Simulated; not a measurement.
# MgTb, r2SCAN: a self-consistent calculation at fixed positions

Program: an electronic-structure code (development build), plane waves with its own PAW datasets. The cell is a known structure type with other elements put in, at an estimated volume. It was generated, and needn't be a real material.

## Input

Lengths are in Å, energies in eV and positions fractional. Keys for the starting density, mixing and convergence are left out.

```yaml
crystal:
  lattice:
    - [3.83347, 0.0, 0.0]
    - [0.0, 3.83347, 0.0]
    - [0.0, 0.0, 3.83347]
  atoms:
    - { symbol: Mg, position: [0.0, 0.0, 0.0] }
    - { symbol: Tb, position: [0.5, 0.5, 0.5] }
kpoints:
  mp_grid: { grid: [5, 5, 5], shift: [0.5, 0.5, 0.5] }
magnetization:
  spin_polarized: false
scf:
  occupations: { method: fermi_dirac }
  lower_state_search: "off"
hamiltonian:
  pseudopotentials: { kind: paw }
  xc: r2scan
basis:
  ecutwfc: 500
```

## Result

- Free energy: -11876.7693 eV per cell, -5938.3847 eV per atom (its zero depends on the PAW datasets)
- Energy extrapolated to zero smearing: -11876.5362 eV per cell
- Valence electrons: 29
- k-points at the start of the run: 10
- Spin: not polarised

Electrons near each atom are the smooth valence density's integral over a sphere (radii in Å: Mg 1.40, Tb 1.40). The spheres may overlap, only waves up to 11 Å⁻¹ are summed, and the values aren't ionic charges.

| Atom | Electrons |
|---|---|
| Mg 1 | 8.94 |
| Tb 2 | 16.79 |

Long-wave Fourier components of the smooth valence density, as its integral over the cell times exp(-iG·r), in electrons:

| h k l | d, Å | Re | Im |
|---|---|---|---|
| 0 0 1 | 3.833 | -5.72 | 0.00 |
| 0 1 0 | 3.833 | -5.72 | 0.00 |
| 1 0 0 | 3.833 | -5.72 | 0.00 |
| 0 1 1 | 2.711 | 17.4 | 0.00 |
| 0 1 -1 | 2.711 | 17.4 | 0.00 |
| 1 0 1 | 2.711 | 17.4 | 0.00 |
| 1 0 -1 | 2.711 | 17.4 | 0.00 |
| 1 1 0 | 2.711 | 17.4 | 0.00 |
| 1 -1 0 | 2.711 | 17.4 | 0.00 |
| 1 1 1 | 2.213 | -2.82 | 0.00 |
| 1 1 -1 | 2.213 | -2.82 | 0.00 |
| 1 -1 1 | 2.213 | -2.82 | 0.00 |
| 1 -1 -1 | 2.213 | -2.82 | 0.00 |
| 0 0 2 | 1.917 | 13.0 | 0.00 |

A later search on this cell and these settings reached a state 582 meV per atom lower, so the state above isn't the ground state.
